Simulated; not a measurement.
# SnHfRh, LDA +U: a self-consistent calculation at fixed positions

Program: an electronic-structure code (development build), plane waves with its own PAW datasets. The cell is a known structure type with other elements put in, at an estimated volume. It was generated, and needn't be a real material.

## Input

Lengths are in Å, energies in eV and positions fractional. Keys for the starting density, mixing and convergence are left out.

```yaml
crystal:
  lattice:
    - [0.0, 3.148065, 3.148065]
    - [3.148065, 0.0, 3.148065]
    - [3.148065, 3.148065, 0.0]
  atoms:
    - { symbol: Sn, position: [0.5, 0.5, 0.5] }
    - { symbol: Hf, position: [0.0, 0.0, 0.0] }
    - { symbol: Rh, position: [0.25, 0.25, 0.25] }
kpoints:
  mp_grid: { grid: [5, 5, 5], shift: [0.0, 0.0, 0.0] }
magnetization:
  spin_polarized: false
scf:
  occupations: { method: fermi_dirac, width: 0.0138 }
  lower_state_search: "off"
hamiltonian:
  pseudopotentials: { kind: paw }
  xc: lda
  hubbard:
    projectors: all-electron-ortho-atomic
    sites: [{ species: Hf, l: d, u_eff: 4.68 }]
basis:
  ecutwfc: 420
```

## Result

- Free energy: -27632.4700 eV per cell, -9210.8233 eV per atom (its zero depends on the PAW datasets)
- Energy extrapolated to zero smearing: -27632.4689 eV per cell
- Valence electrons: 57
- k-points at the start of the run: 10
- Spin: not polarised

Electrons near each atom are the smooth valence density's integral over a sphere (radii in Å: Sn 1.40, Hf 1.40, Rh 1.40). The spheres may overlap, only waves up to 11 Å⁻¹ are summed, and the values aren't ionic charges.

| Atom | Electrons |
|---|---|
| Sn 1 | 12.54 |
| Hf 2 | 23.86 |
| Rh 3 | 16.62 |

Eigenvalues of the Hubbard occupation matrices (for one spin):

- Hf 2 5d: 0.25 0.25 0.26 0.26 0.26

Long-wave Fourier components of the smooth valence density, as the integral over the cell of the density times exp(-iG·r), in electrons:

| h k l | d, Å | Re | Im |
|---|---|---|---|
| 0 0 1 | 3.635 | 9.80 | -12.4 |
| 0 1 0 | 3.635 | 9.80 | -12.4 |
| 1 0 0 | 3.635 | 9.80 | -12.4 |
| 1 1 1 | 3.635 | 9.80 | 12.4 |
| 0 1 1 | 3.148 | 15.2 | 0.00 |
| 1 0 1 | 3.148 | 15.2 | 0.00 |
| 1 1 0 | 3.148 | 15.2 | 0.00 |
| 0 1 -1 | 2.226 | 27.3 | 0.00 |
| 1 0 -1 | 2.226 | 27.3 | 0.00 |
| 1 1 2 | 2.226 | 27.3 | 0.00 |
| 1 2 1 | 2.226 | 27.3 | 0.00 |
| 1 -1 0 | 2.226 | 27.3 | 0.00 |
| 2 1 1 | 2.226 | 27.3 | 0.00 |
| 0 1 2 | 1.898 | 6.58 | 5.99 |

This state isn't known to be the ground state.
